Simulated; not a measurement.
# RbYO2, r2SCAN: a self-consistent calculation at fixed positions

Program: an electronic-structure code (development build), plane waves with its own PAW datasets. The cell is a known structure type with other elements put in, then strained and with its atoms displaced. It was generated, and needn't be a real material.

## Input

Lengths are in Å, energies in eV and positions fractional. Keys for the starting density, mixing and convergence are left out.

```yaml
crystal:
  lattice:
    - [3.42222, -0.058215, 0.012936]
    - [-1.761526, 2.932027, 0.00078]
    - [0.057898, -1.919564, 6.06175]
  atoms:
    - { symbol: Rb, position: [0.998536, 0.993938, 0.01072] }
    - { symbol: "Y", position: [0.506486, 0.97739, 0.501247] }
    - { symbol: O, position: [0.216543, 0.45377, 0.666781] }
    - { symbol: O, position: [0.787361, 0.573824, 0.336628] }
kpoints:
  mp_grid: { grid: [6, 6, 3], shift: [0.0, 0.0, 0.0] }
magnetization:
  spin_polarized: false
scf:
  occupations: { method: fermi_dirac }
  lower_state_search: "off"
hamiltonian:
  pseudopotentials: { kind: paw }
  xc: r2scan
basis:
  ecutwfc: 500
```

## Result

- Free energy: -8280.8078 eV per cell, -2070.2020 eV per atom (its zero depends on the PAW datasets)
- Energy extrapolated to zero smearing: -8280.8078 eV per cell
- Valence electrons: 32
- k-points at the start of the run: 56
- Spin: not polarised

Electrons near each atom are the smooth valence density's integral over a sphere (radii in Å: Rb 1.40, Y 1.40, O 0.95). The spheres may overlap, only waves up to 11 Å⁻¹ are summed, and the values aren't ionic charges.

| Atom | Electrons |
|---|---|
| Rb 1 | 7.57 |
| Y 2 | 9.39 |
| O 3 | 5.80 |
| O 4 | 5.81 |

Long-wave Fourier components of the smooth valence density, as the integral over the cell of the density times exp(-iG·r), in electrons:

| h k l | d, Å | Re | Im |
|---|---|---|---|
| 0 0 1 | 6.066 | -7.58 | -0.34 |
| 0 0 2 | 3.033 | 5.03 | -0.54 |
| 1 -1 0 | 2.950 | 0.40 | 0.93 |
| 1 0 0 | 2.871 | 0.92 | 0.22 |
| 0 1 -1 | 2.863 | 0.35 | -0.45 |
| 1 -1 1 | 2.846 | 0.46 | -1.85 |
| 0 1 0 | 2.769 | 0.40 | 1.54 |
| 1 0 -1 | 2.759 | 0.19 | 0.13 |
| 1 -1 -1 | 2.495 | 13.6 | -0.07 |
| 1 0 1 | 2.458 | 13.0 | -0.51 |
| 0 1 -2 | 2.441 | 13.1 | 0.74 |
| 1 -1 2 | 2.316 | 4.77 | 0.62 |
| 0 1 1 | 2.275 | 4.61 | -1.12 |
| 1 0 -2 | 2.260 | 4.24 | 0.50 |

This state isn't known to be the ground state.
